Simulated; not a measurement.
# Bi3O10Au2Na, a composed functional: a self-consistent calculation at fixed positions

Program: an electronic-structure code (development build), plane waves with its own PAW datasets. The cell is a known structure type with other elements put in, at an estimated volume, with no exact symmetry. It was generated, and needn't be a real material.

## Input

Lengths are in Å, energies in eV and positions fractional. Keys for the starting density, mixing and convergence are left out.

```yaml
crystal:
  lattice:
    - [7.279868, 0.0, 0.0]
    - [-2.264952, 4.661845, 5.228704]
    - [0.548941, -2.216569, 5.228704]
  atoms:
    - { symbol: Bi, position: [0.8529, 0.2718, 0.3341] }
    - { symbol: O, position: [0.33, 0.793, 0.53] }
    - { symbol: Bi, position: [0.999, 0.995, 0.999] }
    - { symbol: O, position: [0.908, 0.642, 0.886] }
    - { symbol: O, position: [0.716, 0.949, 0.22] }
    - { symbol: Au, position: [0.0816, 0.6136, 0.6496] }
    - { symbol: O, position: [0.424, 0.573, 0.207] }
    - { symbol: O, position: [0.553, 0.242, 0.563] }
    - { symbol: O, position: [0.005, 0.332, 0.771] }
    - { symbol: Na, position: [0.47, 0.925, 0.96] }
    - { symbol: O, position: [0.115, 0.092, 0.368] }
    - { symbol: O, position: [0.985, 0.678, 0.38] }
    - { symbol: Au, position: [0.3906, 0.31, 0.2827] }
    - { symbol: Bi, position: [0.6188, 0.665, 0.587] }
    - { symbol: O, position: [0.444, 0.255, 0.054] }
    - { symbol: O, position: [0.714, 0.972, 0.692] }
kpoints:
  mp_grid: { grid: [3, 3, 4], shift: [0.5, 0.0, 0.5] }
magnetization:
  spin_polarized: false
scf:
  occupations: { method: fermi_dirac }
  lower_state_search: "off"
hamiltonian:
  pseudopotentials: { kind: paw }
  xc:
    exchange: { pbe: { weight: 1.0, kappa: 1.155, mu: 0.1652 } }
    correlation: { pbe: { weight: 1.0, beta: 0.0334 } }
basis:
  ecutwfc: 420
```

## Result

- Free energy: -70316.6538 eV per cell, -4394.7909 eV per atom (its zero depends on the PAW datasets)
- Energy extrapolated to zero smearing: -70316.5509 eV per cell
- Valence electrons: 152
- k-points at the start of the run: 18
- Spin: not polarised

Electrons near each atom are the smooth valence density's integral over a sphere (radii in Å: Bi 1.40, O 0.95, Au 1.40, Na 1.40). The spheres may overlap, only waves up to 11 Å⁻¹ are summed, and the values aren't ionic charges.

| Atom | Electrons |
|---|---|
| Bi 1 | 12.53 |
| O 2 | 5.67 |
| Bi 3 | 12.58 |
| O 4 | 5.57 |
| O 5 | 5.60 |
| Au 6 | 19.51 |
| O 7 | 5.70 |
| O 8 | 5.51 |
| O 9 | 5.70 |
| Na 10 | 8.44 |
| O 11 | 5.51 |
| O 12 | 5.77 |
| Au 13 | 19.59 |
| Bi 14 | 12.51 |
| O 15 | 6.07 |
| O 16 | 5.55 |

Long-wave Fourier components of the smooth valence density, as its integral over the cell times exp(-iG·r), in electrons:

| h k l | d, Å | Re | Im |
|---|---|---|---|
| 1 0 0 | 6.724 | 3.96 | 1.64 |
| 0 1 0 | 6.333 | -3.34 | -1.21 |
| 1 -1 0 | 5.817 | 2.32 | 0.20 |
| 0 1 1 | 5.229 | -9.15 | -10.8 |
| 0 0 1 | 5.134 | -16.5 | -7.54 |
| 1 0 1 | 4.655 | -5.31 | 13.9 |
| 1 -1 -1 | 4.260 | 14.9 | 23.5 |
| 1 1 1 | 4.007 | 3.66 | -14.8 |
| 1 1 0 | 3.936 | -4.79 | 17.5 |
| 1 0 -1 | 3.677 | 5.56 | -15.4 |
| 2 -1 0 | 3.571 | -30.6 | -3.10 |
| 1 -1 1 | 3.538 | 7.77 | -22.4 |
| 0 2 1 | 3.428 | 38.9 | 27.8 |
| 1 -2 -1 | 3.408 | -2.62 | 3.23 |

This state isn't known to be the ground state.
